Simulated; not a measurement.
# O6Tl6F2C2, a composed functional: a self-consistent calculation at fixed positions

Program: an electronic-structure code (development build), plane waves with its own PAW datasets. The cell is strained, with displaced atoms. It was generated, and needn't be a real material.

## Input

Lengths are in Å, energies in eV and positions fractional. Keys for the starting density, mixing and convergence are left out.

```yaml
crystal:
  lattice:
    - [4.016609, 6.406687, -0.032728]
    - [-3.80393, 6.344976, 0.021026]
    - [-0.04344, -0.005187, 6.2334]
  atoms:
    - { symbol: O, position: [0.679231, 0.506791, 0.246314] }
    - { symbol: O, position: [0.32424, 0.491112, 0.752718] }
    - { symbol: O, position: [0.813023, 0.171036, 0.245114] }
    - { symbol: O, position: [0.185339, 0.825605, 0.746401] }
    - { symbol: O, position: [0.007535, 0.306567, 0.249079] }
    - { symbol: O, position: [0.986295, 0.698203, 0.748561] }
    - { symbol: Tl, position: [0.250127, 0.912331, 0.250291] }
    - { symbol: Tl, position: [0.750464, 0.089658, 0.749205] }
    - { symbol: Tl, position: [0.843856, 0.746424, 0.252499] }
    - { symbol: Tl, position: [0.155388, 0.254923, 0.751198] }
    - { symbol: F, position: [0.500509, 0.999462, 0.000422] }
    - { symbol: F, position: [0.500909, 0.999813, 0.49779] }
    - { symbol: C, position: [0.828376, 0.332944, 0.250154] }
    - { symbol: C, position: [0.166749, 0.673556, 0.750667] }
    - { symbol: Tl, position: [0.409062, 0.344096, 0.249893] }
    - { symbol: Tl, position: [0.590493, 0.654521, 0.750192] }
kpoints:
  mp_grid: { grid: [3, 3, 3], shift: [0.5, 0.0, 0.0] }
magnetization:
  spin_polarized: false
scf:
  occupations: { method: fermi_dirac, width: 0.0182 }
  lower_state_search: "off"
hamiltonian:
  pseudopotentials: { kind: paw }
  xc:
    exchange: { pbe: { weight: 1.0, kappa: 0.497, mu: 0.2278 } }
    correlation: { pbe: { weight: 1.0, beta: 0.0545 } }
basis:
  ecutwfc: 420
```

## Result

- Free energy: -74208.9686 eV per cell, -4638.0605 eV per atom (its zero depends on the PAW datasets)
- Energy extrapolated to zero smearing: -74208.9686 eV per cell
- Valence electrons: 136
- k-points at the start of the run: 14
- Spin: not polarised

Electrons near each atom are the smooth valence density's integral over a sphere (radii in Å: O 0.95, Tl 1.40, F 0.96, C 1.06). The spheres may overlap, only waves up to 11 Å⁻¹ are summed, and the values aren't ionic charges.

| Atom | Electrons |
|---|---|
| O 1 | 5.93 |
| O 2 | 5.83 |
| O 3 | 5.95 |
| O 4 | 6.06 |
| O 5 | 5.92 |
| O 6 | 5.90 |
| Tl 7 | 11.10 |
| Tl 8 | 11.10 |
| Tl 9 | 11.11 |
| Tl 10 | 11.11 |
| F 11 | 6.61 |
| F 12 | 6.61 |
| C 13 | 6.21 |
| C 14 | 6.18 |
| Tl 15 | 11.11 |
| Tl 16 | 11.10 |

Long-wave Fourier components of the smooth valence density, as its integral over the cell times exp(-iG·r), in electrons:

| h k l | d, Å | Re | Im |
|---|---|---|---|
| 1 0 0 | 6.739 | -5.63 | 0.42 |
| 0 1 0 | 6.593 | 6.14 | -0.06 |
| 1 1 0 | 6.375 | -4.91 | 0.12 |
| 0 0 1 | 6.233 | 0.13 | -0.12 |
| 1 0 -1 | 4.605 | -10.4 | -0.11 |
| 0 1 1 | 4.554 | -10.9 | -0.67 |
| 1 0 1 | 4.547 | 10.1 | 0.21 |
| 0 1 -1 | 4.505 | 10.4 | -0.33 |
| 1 1 -1 | 4.460 | 10.6 | -0.60 |
| 1 1 1 | 4.453 | -10.3 | 0.11 |
| 1 -1 0 | 3.909 | -0.74 | -0.21 |
| 2 1 0 | 3.773 | 1.08 | 0.02 |
| 1 2 0 | 3.696 | -2.33 | 0.27 |
| 2 0 0 | 3.369 | -8.42 | 0.32 |

This state isn't known to be the ground state.
